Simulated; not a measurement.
# Te3, HSE06: a self-consistent calculation at fixed positions

Program: an electronic-structure code (development build), plane waves with its own PAW datasets. The cell matches entry 1533530 of the Crystallography Open Database, at 1.007 times its volume per atom.

## Input

Lengths are in Å, energies in eV and positions fractional. Keys for the starting density, mixing and convergence are left out.

```yaml
crystal:
  lattice:
    - [0.0, 4.753078, 0.0]
    - [4.243633, -2.376539, 0.0]
    - [-0.130744, 0.0, -3.96626]
  atoms:
    - { symbol: Te, position: [0.324, 0.648, 0.325] }
    - { symbol: Te, position: [0.676, 0.352, 0.675] }
    - { symbol: Te, position: [0.0, 0.0, 0.0] }
kpoints:
  mp_grid: { grid: [3, 3, 3], shift: [0, 0, 0] }
magnetization:
  spin_polarized: false
scf:
  occupations: { method: methfessel_paxton, width: 0.2029 }
hamiltonian:
  pseudopotentials: { kind: paw }
  xc: hse06
basis:
  ecutwfc: 420
```

## Result

The hybrid ran on the mesh above. Its free energy and density were then corrected to a 4×4×5 mesh, by adding the change that a PBE run showed between the two meshes.

- Free energy: -20952.2103 eV per cell, -6984.0701 eV per atom (its zero depends on the PAW datasets)
- Valence electrons: 48
- k-points at the start of the run: 10
- Spin: not polarised

Electrons near each atom are the smooth valence density's integral over a sphere (radii in Å: Te 1.40). The spheres may overlap, only waves up to 11 Å⁻¹ are summed, and the values aren't ionic charges.

| Atom | Electrons |
|---|---|
| Te 1 | 14.01 |
| Te 2 | 14.01 |
| Te 3 | 14.01 |

Long-wave Fourier components of the smooth valence density, as its integral over the cell times exp(-iG·r), in electrons:

| h k l | d, Å | Re | Im |
|---|---|---|---|
| 0 1 0 | 4.241 | -2.31 | 0.00 |
| 1 0 0 | 4.146 | 1.20 | 0.00 |
| 1 -1 0 | 4.146 | 1.20 | 0.00 |
| 0 0 1 | 3.966 | 1.04 | 0.00 |
| 0 1 -1 | 2.946 | 1.03 | 0.00 |
| 1 0 -1 | 2.889 | 27.0 | 0.00 |
| 1 -1 1 | 2.889 | 27.0 | 0.00 |
| 0 1 1 | 2.850 | 26.4 | 0.00 |
| 1 0 1 | 2.843 | -1.64 | 0.00 |
| 1 -1 -1 | 2.843 | -1.64 | 0.00 |
| 1 1 0 | 2.430 | 22.6 | 0.00 |
| 1 -2 0 | 2.430 | 22.6 | 0.00 |
| 2 -1 0 | 2.377 | 22.3 | 0.00 |
| 0 2 0 | 2.121 | 2.80 | 0.00 |

This state isn't known to be the ground state.
